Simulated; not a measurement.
# SeClS3Cu3, PBE +U: a self-consistent calculation at fixed positions

Program: an electronic-structure code (development build), plane waves with its own PAW datasets. The cell is a known structure type with other elements put in, then strained and with its atoms displaced. It was generated, and needn't be a real material.

## Input

Lengths are in Å, energies in eV and positions fractional. Keys for the starting density, mixing and convergence are left out.

```yaml
crystal:
  lattice:
    - [3.659772, 1.96364, 3.488016]
    - [-3.824108, 2.073537, 3.595115]
    - [0.013006, -4.086613, 3.571865]
  atoms:
    - { symbol: Se, position: [0.255034, 0.257757, 0.20881] }
    - { symbol: Cl, position: [0.624427, 0.605441, 0.550417] }
    - { symbol: S, position: [0.940073, 0.45535, 0.000529] }
    - { symbol: S, position: [0.948487, 0.973799, 0.451643] }
    - { symbol: S, position: [0.506902, 0.979181, 0.941176] }
    - { symbol: Cu, position: [0.770334, 0.208391, 0.711841] }
    - { symbol: Cu, position: [0.737967, 0.767805, 0.168051] }
    - { symbol: Cu, position: [0.158359, 0.806571, 0.726724] }
kpoints:
  mp_grid: { grid: [4, 3, 4], shift: [0.0, 0.0, 0.0] }
magnetization:
  spin_polarized: true
scf:
  occupations: { method: fermi_dirac, width: 0.1252 }
hamiltonian:
  pseudopotentials: { kind: paw }
  xc: pbe
  hubbard:
    projectors: all-electron-ortho-atomic
    sites: [{ species: Cu, l: d, u: 4.89, j: 0.79 }]
basis:
  ecutwfc: 420
```

## Result

- Free energy: -29129.1031 eV per cell, -3641.1379 eV per atom (its zero depends on the PAW datasets)
- Energy extrapolated to zero smearing: -29129.0853 eV per cell
- Valence electrons: 98
- k-points at the start of the run: 26
- Spin: collinear, with every site's spin moment under 0.01 μB

Electrons near each atom are the smooth valence density's integral over a sphere (radii in Å: Se 1.40, Cl 1.28, S 1.32, Cu 1.40). The spheres may overlap, only waves up to 11 Å⁻¹ are summed, and the values aren't ionic charges.

| Atom | Electrons |
|---|---|
| Se 1 | 14.81 |
| Cl 2 | 6.29 |
| S 3 | 5.31 |
| S 4 | 5.48 |
| S 5 | 5.48 |
| Cu 6 | 18.88 |
| Cu 7 | 19.07 |
| Cu 8 | 18.52 |

Long-wave Fourier components of the smooth valence density, as its integral over the cell times exp(-iG·r), in electrons:

| h k l | d, Å | Re | Im |
|---|---|---|---|
| 0 1 0 | 5.575 | 12.1 | 6.48 |
| 1 0 0 | 5.349 | 9.93 | 13.4 |
| 0 0 1 | 5.319 | 4.53 | 7.55 |
| 0 1 1 | 4.125 | 0.03 | 10.0 |
| 1 0 1 | 4.072 | -3.60 | 8.88 |
| 1 1 0 | 3.992 | 0.55 | 1.75 |
| 1 -1 0 | 3.740 | 4.47 | -3.25 |
| 0 1 -1 | 3.621 | -2.45 | -5.07 |
| 1 1 1 | 3.550 | -27.7 | 52.8 |
| 1 0 -1 | 3.529 | -1.91 | -8.26 |
| 1 -1 1 | 3.077 | 12.3 | -43.7 |
| 1 -1 -1 | 3.042 | -5.46 | 47.5 |
| 1 1 -1 | 2.925 | -19.7 | -49.1 |
| 0 2 0 | 2.788 | -39.8 | 5.68 |

This state isn't known to be the ground state.
